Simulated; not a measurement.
# Ru4Th2, HSE06: a self-consistent calculation at fixed positions

Program: an electronic-structure code (development build), plane waves with its own PAW datasets. The cell is a known structure type with other elements put in, at an estimated volume. It was generated, and needn't be a real material.

## Input

Lengths are in Å, energies in eV and positions fractional. Keys for the starting density, mixing and convergence are left out.

```yaml
crystal:
  lattice:
    - [0.0, 3.831728, 3.831728]
    - [3.831728, 0.0, 3.831728]
    - [3.831728, 3.831728, 0.0]
  atoms:
    - { symbol: Ru, position: [0.625, 0.625, 0.625] }
    - { symbol: Ru, position: [0.125, 0.625, 0.625] }
    - { symbol: Ru, position: [0.625, 0.625, 0.125] }
    - { symbol: Ru, position: [0.625, 0.125, 0.625] }
    - { symbol: Th, position: [0.0, 0.0, 0.0] }
    - { symbol: Th, position: [0.25, 0.25, 0.25] }
kpoints:
  mp_grid: { grid: [2, 2, 2], shift: [0, 0, 0] }
magnetization:
  spin_polarized: false
scf:
  occupations: { method: methfessel_paxton, width: 0.0548 }
hamiltonian:
  pseudopotentials: { kind: paw }
  xc: hse06
basis:
  ecutwfc: 420
```

## Result

The hybrid ran on the mesh above. Its free energy and density were then corrected to a 4×4×4 mesh, by adding the change that a PBE run showed between the two meshes.

- Free energy: -49995.0161 eV per cell, -8332.5027 eV per atom (its zero depends on the PAW datasets)
- Valence electrons: 88
- k-points at the start of the run: 3
- Spin: not polarised

Electrons near each atom are the smooth valence density's integral over a sphere (radii in Å: Ru 1.40, Th 1.40). The spheres may overlap, only waves up to 11 Å⁻¹ are summed, and the values aren't ionic charges.

| Atom | Electrons |
|---|---|
| Ru 1 | 15.28 |
| Ru 2 | 15.28 |
| Ru 3 | 15.28 |
| Ru 4 | 15.28 |
| Th 5 | 8.63 |
| Th 6 | 8.63 |

Long-wave Fourier components of the smooth valence density, as its integral over the cell times exp(-iG·r), in electrons:

| h k l | d, Å | Re | Im |
|---|---|---|---|
| 0 1 0 | 4.425 | -11.0 | 11.0 |
| 1 0 0 | 4.425 | -11.0 | 11.0 |
| 1 1 1 | 4.425 | -11.0 | -11.0 |
| 0 0 1 | 4.425 | -11.0 | 11.0 |
| 1 1 2 | 2.709 | 5.82 | 0.00 |
| 1 2 1 | 2.709 | 5.82 | 0.00 |
| 1 -1 0 | 2.709 | 5.82 | 0.00 |
| 2 1 1 | 2.709 | 5.82 | 0.00 |
| 0 1 -1 | 2.709 | 5.82 | 0.00 |
| 1 0 -1 | 2.709 | 5.82 | 0.00 |
| 0 1 2 | 2.311 | 12.0 | 12.0 |
| 0 2 1 | 2.311 | 12.0 | 12.0 |
| 1 0 2 | 2.311 | 12.0 | 12.0 |
| 1 1 -1 | 2.311 | 12.0 | -12.0 |

This state isn't known to be the ground state.
